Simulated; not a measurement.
# P6Sr2, r2SCAN50: a self-consistent calculation at fixed positions

Program: an electronic-structure code (development build), plane waves with its own PAW datasets. The cell matches entry 1531295 of the Crystallography Open Database, at 1.006 times its volume per atom.

## Input

Lengths are in Å, energies in eV and positions fractional. Keys for the starting density, mixing and convergence are left out.

```yaml
crystal:
  lattice:
    - [4.607907, 3.65066, 0.0]
    - [4.607907, -3.65066, 0.0]
    - [2.268469, 0.0, -5.229591]
  atoms:
    - { symbol: P, position: [0.0105, 0.0105, 0.6906] }
    - { symbol: P, position: [0.9895, 0.9895, 0.3094] }
    - { symbol: Sr, position: [0.3382, 0.3382, 0.8523] }
    - { symbol: Sr, position: [0.6618, 0.6618, 0.1477] }
    - { symbol: P, position: [0.3964, 0.8844, 0.6795] }
    - { symbol: P, position: [0.1156, 0.6036, 0.3205] }
    - { symbol: P, position: [0.6036, 0.1156, 0.3205] }
    - { symbol: P, position: [0.8844, 0.3964, 0.6795] }
kpoints:
  mp_grid: { grid: [2, 2, 2], shift: [0, 0, 0] }
magnetization:
  spin_polarized: false
scf:
  occupations: { method: fermi_dirac }
hamiltonian:
  pseudopotentials: { kind: paw }
  xc: r2scan50
basis:
  ecutwfc: 500
```

## Result

The hybrid ran on the mesh above. Its free energy and density were then corrected to a 3×3×4 mesh, by adding the change that an r2SCAN run showed between the two meshes.

- Free energy: -11668.0620 eV per cell, -1458.5077 eV per atom (its zero depends on the PAW datasets)
- Valence electrons: 50
- k-points at the start of the run: 6
- Spin: not polarised

Electrons near each atom are the smooth valence density's integral over a sphere (radii in Å: P 1.39, Sr 1.40). The spheres may overlap, only waves up to 11 Å⁻¹ are summed, and the values aren't ionic charges.

| Atom | Electrons |
|---|---|
| P 1 | 4.78 |
| P 2 | 4.78 |
| Sr 3 | 8.02 |
| Sr 4 | 8.02 |
| P 5 | 4.73 |
| P 6 | 4.73 |
| P 7 | 4.73 |
| P 8 | 4.73 |

Long-wave Fourier components of the smooth valence density, as its integral over the cell times exp(-iG·r), in electrons:

| h k l | d, Å | Re | Im |
|---|---|---|---|
| 0 1 0 | 5.526 | -1.01 | 0.00 |
| 1 0 0 | 5.526 | -1.01 | 0.00 |
| 0 0 1 | 5.230 | 0.08 | 0.00 |
| 0 1 1 | 4.415 | 2.87 | 0.00 |
| 1 0 1 | 4.415 | 2.87 | 0.00 |
| 1 1 0 | 4.227 | -2.10 | 0.00 |
| 1 1 1 | 4.206 | -2.34 | 0.00 |
| 1 -1 0 | 3.651 | 6.01 | 0.00 |
| 0 1 -1 | 3.384 | -11.8 | 0.00 |
| 1 0 -1 | 3.384 | -11.8 | 0.00 |
| 1 -1 1 | 2.993 | 7.31 | 0.00 |
| 1 -1 -1 | 2.993 | 7.31 | 0.00 |
| 1 2 1 | 2.804 | 4.61 | 0.00 |
| 2 1 1 | 2.804 | 4.61 | 0.00 |

This state isn't known to be the ground state.
